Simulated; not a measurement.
# Cl3BaMn, a composed functional: a self-consistent calculation at fixed positions

Program: an electronic-structure code (development build), plane waves with its own PAW datasets. The cell is a crystal's, with a point defect. It was generated, and needn't be a real material.

## Input

Lengths are in Å, energies in eV and positions fractional. Keys for the starting density, mixing and convergence are left out.

```yaml
crystal:
  lattice:
    - [4.972939, 0.040246, -0.111062]
    - [0.040246, 4.839995, 0.030603]
    - [-0.111062, 0.030603, 4.729861]
  atoms:
    - { symbol: Cl, position: [0.497125, 0.996362, 0.986505] }
    - { symbol: Cl, position: [0.007553, 0.49181, 0.010814] }
    - { symbol: Cl, position: [0.001406, 0.005434, 0.498438] }
    - { symbol: Ba, position: [0.48439, 0.483768, 0.498684] }
    - { symbol: Mn, position: [0.99696, 0.003551, 0.996701], spin: 4.5 }
kpoints:
  mp_grid: { grid: [2, 2, 2], shift: [0, 0, 0] }
magnetization:
  spin_polarized: true
scf:
  occupations: { method: fermi_dirac, width: 0.0131 }
hamiltonian:
  pseudopotentials: { kind: paw }
  xc: { preset: r2scan0, exx: 0.177 }
basis:
  ecutwfc: 500
```

## Result

The hybrid ran on the mesh above. Its free energy and density were then corrected to a 4×4×4 mesh, by adding the change that an r2SCAN run showed between the two meshes.

- Free energy: -13126.8545 eV per cell, -2625.3709 eV per atom (its zero depends on the PAW datasets)
- Valence electrons: 46
- k-points at the start of the run: 8
- Spin: collinear
- Total spin moment of the cell: about 4.3 μB

Electrons near each atom are the smooth valence density's integral over a sphere (radii in Å: Cl 1.28, Ba 1.40, Mn 1.40). The spheres may overlap, only waves up to 11 Å⁻¹ are summed, and the values aren't ionic charges. The spin moments are the program's own, from other spheres that don't overlap.

| Atom | Electrons | Spin moment, μB |
|---|---|---|
| Cl 1 | 6.33 | 0.06 |
| Cl 2 | 6.36 | 0.06 |
| Cl 3 | 6.38 | 0.06 |
| Ba 4 | 7.32 | 0.00 |
| Mn 5 | 14.32 | 4.07 |

Long-wave Fourier components of the smooth valence density, as its integral over the cell times exp(-iG·r), in electrons:

| h k l | d, Å | Re | Im |
|---|---|---|---|
| 1 0 0 | 4.968 | 12.0 | -0.80 |
| 0 1 0 | 4.839 | 12.0 | -1.27 |
| 0 0 1 | 4.726 | 11.9 | 0.25 |
| 1 0 -1 | 3.506 | 11.3 | 0.83 |
| 1 1 0 | 3.496 | 11.2 | 0.46 |
| 1 -1 0 | 3.438 | 11.2 | 1.00 |
| 0 1 1 | 3.404 | 11.1 | 1.06 |
| 0 1 -1 | 3.359 | 11.0 | -0.66 |
| 1 0 1 | 3.348 | 10.9 | -0.02 |
| 1 1 -1 | 2.842 | -2.67 | -0.75 |
| 1 -1 -1 | 2.836 | -2.69 | 0.60 |
| 1 1 1 | 2.781 | -2.31 | -0.52 |
| 1 -1 1 | 2.727 | -2.05 | 0.76 |
| 2 0 0 | 2.484 | 19.0 | 0.59 |

This state isn't known to be the ground state.
